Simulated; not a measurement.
# Pb2N6Ti8, PBE: a self-consistent calculation at fixed positions

Program: an electronic-structure code (development build), plane waves with its own PAW datasets. The cell is a known structure type with other elements put in, at an estimated volume. It was generated, and needn't be a real material.

## Input

Lengths are in Å, energies in eV and positions fractional. Keys for the starting density, mixing and convergence are left out.

```yaml
crystal:
  lattice:
    - [1.560579, 2.703001, 0.0]
    - [-1.560579, 2.703001, 0.0]
    - [0.0, 0.0, 24.414117]
  atoms:
    - { symbol: Pb, position: [0.3333, 0.3334, 0.25] }
    - { symbol: Pb, position: [0.6666, 0.6667, 0.75] }
    - { symbol: "N", position: [0.0, 0.0, 0.0] }
    - { symbol: "N", position: [0.0, 0.0, 0.5] }
    - { symbol: Ti, position: [0.0, 0.0, 0.1547] }
    - { symbol: Ti, position: [0.0, 0.0, 0.6547] }
    - { symbol: Ti, position: [0.0, 0.0, 0.3453] }
    - { symbol: Ti, position: [0.0, 0.0, 0.8453] }
    - { symbol: Ti, position: [0.3333, 0.3334, 0.0542] }
    - { symbol: Ti, position: [0.6666, 0.6667, 0.5542] }
    - { symbol: Ti, position: [0.3333, 0.3334, 0.4458] }
    - { symbol: Ti, position: [0.6667, 0.6667, 0.9458] }
    - { symbol: "N", position: [0.6667, 0.6666, 0.10496] }
    - { symbol: "N", position: [0.3334, 0.3333, 0.60496] }
    - { symbol: "N", position: [0.6667, 0.6666, 0.39504] }
    - { symbol: "N", position: [0.3333, 0.3333, 0.89504] }
kpoints:
  mp_grid: { grid: [7, 7, 1], shift: [0.0, 0.0, 0.0] }
magnetization:
  spin_polarized: false
scf:
  occupations: { method: fermi_dirac }
  lower_state_search: "off"
hamiltonian:
  pseudopotentials: { kind: paw }
  xc: pbe
basis:
  ecutwfc: 420
```

## Result

- Free energy: -46133.8241 eV per cell, -2883.3640 eV per atom (its zero depends on the PAW datasets)
- Energy extrapolated to zero smearing: -46133.6749 eV per cell
- Valence electrons: 154
- k-points at the start of the run: 25
- Spin: not polarised

Electrons near each atom are the smooth valence density's integral over a sphere (radii in Å: Pb 1.40, N 1.02, Ti 1.40). The spheres may overlap, only waves up to 11 Å⁻¹ are summed, and the values aren't ionic charges.

| Atom | Electrons |
|---|---|
| Pb 1 | 12.34 |
| Pb 2 | 12.34 |
| N 3 | 4.85 |
| N 4 | 4.85 |
| Ti 5 | 11.10 |
| Ti 6 | 11.10 |
| Ti 7 | 11.10 |
| Ti 8 | 11.10 |
| Ti 9 | 11.15 |
| Ti 10 | 11.15 |
| Ti 11 | 11.15 |
| Ti 12 | 11.15 |
| N 13 | 4.90 |
| N 14 | 4.90 |
| N 15 | 4.90 |
| N 16 | 4.90 |

Long-wave Fourier components of the smooth valence density, as its integral over the cell times exp(-iG·r), in electrons:

| h k l | d, Å | Re | Im |
|---|---|---|---|
| 0 0 2 | 12.207 | 6.93 | 0.00 |
| 0 0 4 | 6.104 | -5.33 | 0.00 |
| 0 0 6 | 4.069 | -6.40 | 0.00 |
| 0 0 8 | 3.052 | 4.88 | 0.00 |
| 0 1 0 | 2.703 | 6.73 | 0.00 |
| 1 0 0 | 2.703 | 6.73 | 0.00 |
| 1 1 0 | 2.703 | 6.74 | 0.00 |
| 0 1 1 | 2.687 | -12.6 | 0.01 |
| 0 1 -1 | 2.687 | 12.6 | -0.01 |
| 1 0 1 | 2.687 | -12.6 | 0.00 |
| 1 0 -1 | 2.687 | 12.6 | 0.01 |
| 1 1 1 | 2.687 | 12.6 | 0.00 |
| 1 1 -1 | 2.687 | -12.6 | 0.00 |
| 0 1 2 | 2.639 | -8.54 | 0.00 |

This state isn't known to be the ground state.
